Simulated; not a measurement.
# Bi8Rh4, PBE: a self-consistent calculation at fixed positions

Program: an electronic-structure code (development build), plane waves with its own PAW datasets. The cell is disordered. It was generated, and needn't be a real material.

## Input

Lengths are in Å, energies in eV and positions fractional. Keys for the starting density, mixing and convergence are left out.

```yaml
crystal:
  lattice:
    - [6.78591, -0.752368, 0.535483]
    - [-0.490722, 6.453188, -0.260468]
    - [0.264418, -0.536059, 7.226636]
  atoms:
    - { symbol: Bi, position: [0.970661, 0.636644, 0.436283] }
    - { symbol: Bi, position: [0.112926, 0.155135, 0.416277] }
    - { symbol: Bi, position: [0.543927, 0.877562, 0.009376] }
    - { symbol: Bi, position: [0.480883, 0.441089, 0.535664] }
    - { symbol: Bi, position: [0.152155, 0.154838, 0.819629] }
    - { symbol: Bi, position: [0.403836, 0.848349, 0.418021] }
    - { symbol: Bi, position: [0.380189, 0.406692, 0.126704] }
    - { symbol: Bi, position: [0.956104, 0.861896, 0.102351] }
    - { symbol: Rh, position: [0.773019, 0.553116, 0.814808] }
    - { symbol: Rh, position: [0.74435, 0.21315, 0.269532] }
    - { symbol: Rh, position: [0.683084, 0.108727, 0.672244] }
    - { symbol: Rh, position: [0.205764, 0.621439, 0.8283] }
kpoints:
  mp_grid: { grid: [3, 3, 3], shift: [0.5, 0.0, 0.0] }
magnetization:
  spin_polarized: false
scf:
  occupations: { method: fermi_dirac }
  lower_state_search: "off"
hamiltonian:
  pseudopotentials: { kind: paw }
  xc: pbe
basis:
  ecutwfc: 420
```

## Result

- Free energy: -124778.0588 eV per cell, -10398.1716 eV per atom (its zero depends on the PAW datasets)
- Energy extrapolated to zero smearing: -124777.8841 eV per cell
- Valence electrons: 188
- k-points at the start of the run: 14
- Spin: not polarised

Electrons near each atom are the smooth valence density's integral over a sphere (radii in Å: Bi 1.40, Rh 1.40). The spheres may overlap, only waves up to 11 Å⁻¹ are summed, and the values aren't ionic charges.

| Atom | Electrons |
|---|---|
| Bi 1 | 12.81 |
| Bi 2 | 12.95 |
| Bi 3 | 12.84 |
| Bi 4 | 12.88 |
| Bi 5 | 12.82 |
| Bi 6 | 12.87 |
| Bi 7 | 12.82 |
| Bi 8 | 12.93 |
| Rh 9 | 15.94 |
| Rh 10 | 16.00 |
| Rh 11 | 15.88 |
| Rh 12 | 16.00 |

Long-wave Fourier components of the smooth valence density, as its integral over the cell times exp(-iG·r), in electrons:

| h k l | d, Å | Re | Im |
|---|---|---|---|
| 0 0 1 | 7.164 | -4.97 | 5.02 |
| 1 0 0 | 6.691 | -3.30 | 2.74 |
| 0 1 0 | 6.333 | -1.89 | -3.09 |
| 1 0 1 | 5.162 | 2.51 | -0.96 |
| 1 -1 0 | 5.066 | -4.06 | 2.22 |
| 0 1 -1 | 4.988 | 5.29 | 28.2 |
| 1 0 -1 | 4.657 | 0.75 | -1.12 |
| 0 1 1 | 4.534 | -4.73 | 1.79 |
| 1 -1 1 | 4.475 | 13.0 | 2.01 |
| 1 1 0 | 4.242 | 9.98 | 12.0 |
| 1 -1 -1 | 3.864 | 8.69 | 9.39 |
| 1 1 1 | 3.651 | -3.27 | -3.79 |
| 1 1 -1 | 3.648 | -12.4 | 16.8 |
| 0 0 2 | 3.582 | -3.85 | 18.4 |

This state isn't known to be the ground state.
